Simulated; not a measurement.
# O8Rb4As4, a composed functional: a self-consistent calculation at fixed positions

Program: an electronic-structure code (development build), plane waves with its own PAW datasets. The cell is a known structure type with other elements put in, at an estimated volume. It was generated, and needn't be a real material.

## Input

Lengths are in Å, energies in eV and positions fractional. Keys for the starting density, mixing and convergence are left out.

```yaml
crystal:
  lattice:
    - [7.37301, 0.0, 0.0]
    - [0.0, 7.712313, 0.0]
    - [0.0, 0.0, 5.559167]
  atoms:
    - { symbol: O, position: [0.2826, 0.0573, 0.25] }
    - { symbol: O, position: [0.7174, 0.9427, 0.75] }
    - { symbol: O, position: [0.2826, 0.4427, 0.75] }
    - { symbol: O, position: [0.7174, 0.5573, 0.25] }
    - { symbol: Rb, position: [0.3654, 0.4028, 0.25] }
    - { symbol: Rb, position: [0.6346, 0.5972, 0.75] }
    - { symbol: Rb, position: [0.3654, 0.0972, 0.75] }
    - { symbol: Rb, position: [0.6346, 0.9028, 0.25] }
    - { symbol: O, position: [0.2623, 0.75, 0.0] }
    - { symbol: O, position: [0.7377, 0.25, 0.5] }
    - { symbol: O, position: [0.7377, 0.25, 0.0] }
    - { symbol: O, position: [0.2623, 0.75, 0.5] }
    - { symbol: As, position: [0.14339, 0.87423, 0.25] }
    - { symbol: As, position: [0.85661, 0.12577, 0.75] }
    - { symbol: As, position: [0.14339, 0.62577, 0.75] }
    - { symbol: As, position: [0.85661, 0.37423, 0.25] }
kpoints:
  mp_grid: { grid: [3, 3, 3], shift: [0.0, 0.0, 0.0] }
magnetization:
  spin_polarized: false
scf:
  occupations: { method: cold, width: 0.0202 }
  lower_state_search: "off"
hamiltonian:
  pseudopotentials: { kind: paw }
  xc: { exchange: pbe, correlation: lda }
basis:
  ecutwfc: 420
```

## Result

- Free energy: -37417.9553 eV per cell, -2338.6222 eV per atom (its zero depends on the PAW datasets)
- Energy extrapolated to zero smearing: -37417.9553 eV per cell
- Valence electrons: 144
- k-points at the start of the run: 8
- Spin: not polarised

Electrons near each atom are the smooth valence density's integral over a sphere (radii in Å: O 0.95, Rb 1.40, As 1.40). The spheres may overlap, only waves up to 11 Å⁻¹ are summed, and the values aren't ionic charges.

| Atom | Electrons |
|---|---|
| O 1 | 5.73 |
| O 2 | 5.73 |
| O 3 | 5.73 |
| O 4 | 5.73 |
| Rb 5 | 7.51 |
| Rb 6 | 7.51 |
| Rb 7 | 7.51 |
| Rb 8 | 7.51 |
| O 9 | 5.72 |
| O 10 | 5.72 |
| O 11 | 5.72 |
| O 12 | 5.72 |
| As 13 | 14.81 |
| As 14 | 14.81 |
| As 15 | 14.81 |
| As 16 | 14.81 |

Long-wave Fourier components of the smooth valence density, as its integral over the cell times exp(-iG·r), in electrons:

| h k l | d, Å | Re | Im |
|---|---|---|---|
| 1 0 0 | 7.373 | 7.12 | 0.00 |
| 1 1 0 | 5.329 | 31.0 | 0.00 |
| 1 -1 0 | 5.329 | -31.0 | 0.00 |
| 0 2 0 | 3.856 | 2.16 | 0.00 |
| 1 1 1 | 3.847 | -30.5 | 0.00 |
| 1 1 -1 | 3.847 | 30.5 | 0.00 |
| 1 -1 1 | 3.847 | -30.5 | 0.00 |
| 1 -1 -1 | 3.847 | 30.5 | 0.00 |
| 2 0 0 | 3.687 | -50.7 | 0.00 |
| 1 2 0 | 3.417 | -6.38 | 0.00 |
| 1 -2 0 | 3.417 | -6.38 | 0.00 |
| 2 1 0 | 3.326 | 39.4 | 0.00 |
| 2 -1 0 | 3.326 | -39.4 | 0.00 |
| 0 2 1 | 3.168 | 45.3 | 0.00 |

This state isn't known to be the ground state.
